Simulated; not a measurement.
# Mo2Se4, PBE: a self-consistent calculation at fixed positions

Program: an electronic-structure code (development build), plane waves with its own PAW datasets. The cell is a known structure type with other elements put in, then strained and with its atoms displaced. It was generated, and needn't be a real material.

## Input

Lengths are in Å, energies in eV and positions fractional. Keys for the starting density, mixing and convergence are left out.

```yaml
crystal:
  lattice:
    - [1.617589, 2.790058, -0.004136]
    - [-1.606953, 2.783917, -0.002434]
    - [-0.006708, -0.014953, 12.705756]
  atoms:
    - { symbol: Mo, position: [0.337357, 0.34667, 0.254844] }
    - { symbol: Mo, position: [0.652996, 0.681054, 0.754378] }
    - { symbol: Se, position: [0.339661, 0.322522, 0.619108] }
    - { symbol: Se, position: [0.669221, 0.648134, 0.118233] }
    - { symbol: Se, position: [0.349673, 0.332681, 0.878208] }
    - { symbol: Se, position: [0.674323, 0.661283, 0.378071] }
kpoints:
  mp_grid: { grid: [6, 6, 2], shift: [0.0, 0.0, 0.0] }
magnetization:
  spin_polarized: false
scf:
  occupations: { method: fermi_dirac }
  lower_state_search: "off"
hamiltonian:
  pseudopotentials: { kind: paw }
  xc: pbe
basis:
  ecutwfc: 420
```

## Result

- Free energy: -31791.7522 eV per cell, -5298.6254 eV per atom (its zero depends on the PAW datasets)
- Energy extrapolated to zero smearing: -31791.7511 eV per cell
- Valence electrons: 92
- k-points at the start of the run: 40
- Spin: not polarised

Electrons near each atom are the smooth valence density's integral over a sphere (radii in Å: Mo 1.40, Se 1.40). The spheres may overlap, only waves up to 11 Å⁻¹ are summed, and the values aren't ionic charges.

| Atom | Electrons |
|---|---|
| Mo 1 | 12.93 |
| Mo 2 | 12.95 |
| Se 3 | 15.16 |
| Se 4 | 15.14 |
| Se 5 | 15.34 |
| Se 6 | 15.35 |

Long-wave Fourier components of the smooth valence density, as its integral over the cell times exp(-iG·r), in electrons:

| h k l | d, Å | Re | Im |
|---|---|---|---|
| 0 0 1 | 12.706 | 0.03 | 0.05 |
| 0 0 2 | 6.353 | -20.6 | 1.47 |
| 0 0 3 | 4.235 | 0.28 | -0.12 |
| 0 0 4 | 3.176 | -28.4 | -3.68 |
| 1 0 0 | 2.796 | -29.3 | 0.88 |
| 1 1 0 | 2.787 | -25.8 | 0.29 |
| 0 1 0 | 2.787 | -28.5 | -0.58 |
| 1 0 -1 | 2.732 | -12.9 | 2.32 |
| 1 0 1 | 2.729 | 11.7 | -0.91 |
| 1 1 -1 | 2.724 | 13.9 | 0.26 |
| 0 1 -1 | 2.722 | -12.8 | -1.90 |
| 0 1 1 | 2.722 | 11.0 | 2.79 |
| 1 1 1 | 2.721 | -10.8 | -1.34 |
| 1 0 -2 | 2.561 | 6.22 | 1.03 |

This state isn't known to be the ground state.
